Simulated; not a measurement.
# Cr2O6Cs2, r2SCAN: a self-consistent calculation at fixed positions

Program: an electronic-structure code (development build), plane waves with its own PAW datasets. The cell is a known structure type with other elements put in, at an estimated volume. It was generated, and needn't be a real material.

## Input

Lengths are in Å, energies in eV and positions fractional. Keys for the starting density, mixing and convergence are left out.

```yaml
crystal:
  lattice:
    - [0.0, 3.70256454, 3.70256454]
    - [3.70256454, 0.0, 3.70256454]
    - [3.70256454, 3.70256454, 0.0]
  atoms:
    - { symbol: Cr, position: [0.0, 0.0, 0.0], spin: 1.0 }
    - { symbol: Cr, position: [0.5, 0.5, 0.5], spin: 1.0 }
    - { symbol: O, position: [0.75, 0.25, 0.25] }
    - { symbol: O, position: [0.25, 0.75, 0.75] }
    - { symbol: O, position: [0.25, 0.75, 0.25] }
    - { symbol: O, position: [0.75, 0.25, 0.75] }
    - { symbol: O, position: [0.25, 0.25, 0.75] }
    - { symbol: O, position: [0.75, 0.75, 0.25] }
    - { symbol: Cs, position: [0.25, 0.25, 0.25] }
    - { symbol: Cs, position: [0.75, 0.75, 0.75] }
kpoints:
  mp_grid: { grid: [4, 4, 4], shift: [0.0, 0.0, 0.0] }
magnetization:
  spin_polarized: true
scf:
  occupations: { method: fermi_dirac }
hamiltonian:
  pseudopotentials: { kind: paw }
  xc: r2scan
basis:
  ecutwfc: 500
```

## Result

- Free energy: -21544.7947 eV per cell, -2154.4795 eV per atom (its zero depends on the PAW datasets)
- Energy extrapolated to zero smearing: -21544.7391 eV per cell
- Valence electrons: 82
- k-points at the start of the run: 8
- Spin: collinear
- Total spin moment of the cell: about 1.9 μB

Electrons near each atom are the smooth valence density's integral over a sphere (radii in Å: Cr 1.40, O 0.95, Cs 1.40). The spheres may overlap, only waves up to 11 Å⁻¹ are summed, and the values aren't ionic charges. The spin moments are the program's own, from other spheres that don't overlap.

| Atom | Electrons | Spin moment, μB |
|---|---|---|
| Cr 1 | 15.35 | 1.19 |
| Cr 2 | 15.35 | 1.19 |
| O 3 | 5.79 | -0.12 |
| O 4 | 5.79 | -0.12 |
| O 5 | 5.79 | -0.12 |
| O 6 | 5.79 | -0.12 |
| O 7 | 5.79 | -0.12 |
| O 8 | 5.79 | -0.12 |
| Cs 9 | 7.02 | -0.11 |
| Cs 10 | 7.02 | -0.11 |

Long-wave Fourier components of the smooth valence density, as its integral over the cell times exp(-iG·r), in electrons:

| h k l | d, Å | Re | Im |
|---|---|---|---|
| 0 1 1 | 3.703 | 21.9 | 0.00 |
| 1 0 1 | 3.703 | 21.9 | 0.00 |
| 1 1 0 | 3.703 | 21.9 | 0.00 |
| 0 1 -1 | 2.618 | 12.8 | 0.00 |
| 1 0 -1 | 2.618 | 12.8 | 0.00 |
| 1 1 2 | 2.618 | 12.8 | 0.00 |
| 1 2 1 | 2.618 | 12.8 | 0.00 |
| 1 -1 0 | 2.618 | 12.8 | 0.00 |
| 2 1 1 | 2.618 | 12.8 | 0.00 |
| 0 0 2 | 2.138 | -7.81 | 0.00 |
| 0 2 0 | 2.138 | -7.81 | 0.00 |
| 2 0 0 | 2.138 | -7.81 | 0.00 |
| 2 2 2 | 2.138 | -7.81 | 0.00 |
| 0 2 2 | 1.851 | 28.8 | 0.00 |

This state isn't known to be the ground state.
